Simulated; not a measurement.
# EuTbIn4P4, r2SCAN: a self-consistent calculation at fixed positions

Program: an electronic-structure code (development build), plane waves with its own PAW datasets. The cell is a crystal's, with a point defect. It was generated, and needn't be a real material.

## Input

Lengths are in Å, energies in eV and positions fractional. Keys for the starting density, mixing and convergence are left out.

```yaml
crystal:
  lattice:
    - [4.053466, -0.020122, 0.043149]
    - [-2.044159, 3.562979, -0.04467]
    - [0.185948, -0.114926, 17.401303]
  atoms:
    - { symbol: Eu, position: [0.018454, 0.057217, 0.996711] }
    - { symbol: Tb, position: [0.008773, 0.993625, 0.503659] }
    - { symbol: In, position: [0.65282, 0.337924, 0.169569] }
    - { symbol: In, position: [0.346577, 0.695781, 0.670179] }
    - { symbol: In, position: [0.665928, 0.332901, 0.320421] }
    - { symbol: In, position: [0.294745, 0.662666, 0.827546] }
    - { symbol: P, position: [0.330493, 0.66914, 0.111218] }
    - { symbol: P, position: [0.667147, 0.33867, 0.614051] }
    - { symbol: P, position: [0.335098, 0.669135, 0.402022] }
    - { symbol: P, position: [0.708793, 0.338105, 0.892939] }
kpoints:
  mp_grid: { grid: [5, 5, 1], shift: [0.5, 0.5, 0.0] }
magnetization:
  spin_polarized: false
scf:
  occupations: { method: fermi_dirac }
  lower_state_search: standard
hamiltonian:
  pseudopotentials: { kind: paw }
  xc: r2scan
basis:
  ecutwfc: 500
```

## Result

- Free energy: -44214.9312 eV per cell, -4421.4931 eV per atom (its zero depends on the PAW datasets)
- Energy extrapolated to zero smearing: -44214.7315 eV per cell
- Valence electrons: 108
- k-points at the start of the run: 13
- Spin: not polarised

Electrons near each atom are the smooth valence density's integral over a sphere (radii in Å: Eu 1.40, Tb 1.40, In 1.40, P 1.39). The spheres may overlap, only waves up to 11 Å⁻¹ are summed, and the values aren't ionic charges.

| Atom | Electrons |
|---|---|
| Eu 1 | 14.77 |
| Tb 2 | 16.79 |
| In 3 | 11.59 |
| In 4 | 11.58 |
| In 5 | 11.43 |
| In 6 | 11.57 |
| P 7 | 4.62 |
| P 8 | 4.65 |
| P 9 | 4.51 |
| P 10 | 4.69 |

Long-wave Fourier components of the smooth valence density, as its integral over the cell times exp(-iG·r), in electrons:

| h k l | d, Å | Re | Im |
|---|---|---|---|
| 0 0 1 | 17.397 | -1.56 | 0.83 |
| 0 0 2 | 8.699 | 9.85 | -1.45 |
| 0 0 3 | 5.799 | -2.73 | 2.93 |
| 0 0 4 | 4.349 | 1.93 | 0.20 |
| 0 1 0 | 3.553 | 1.97 | -2.60 |
| 1 -1 0 | 3.535 | -0.49 | -0.30 |
| 1 0 0 | 3.506 | 2.94 | -2.55 |
| 0 1 -1 | 3.490 | 17.4 | -6.98 |
| 1 -1 1 | 3.481 | -22.9 | 0.58 |
| 0 0 5 | 3.479 | -3.39 | 0.49 |
| 0 1 1 | 3.472 | -24.8 | -3.70 |
| 1 -1 -1 | 3.447 | 17.2 | 5.34 |
| 1 0 1 | 3.445 | 19.8 | 2.16 |
| 1 0 -1 | 3.429 | -21.4 | -3.00 |

This state isn't known to be the ground state.
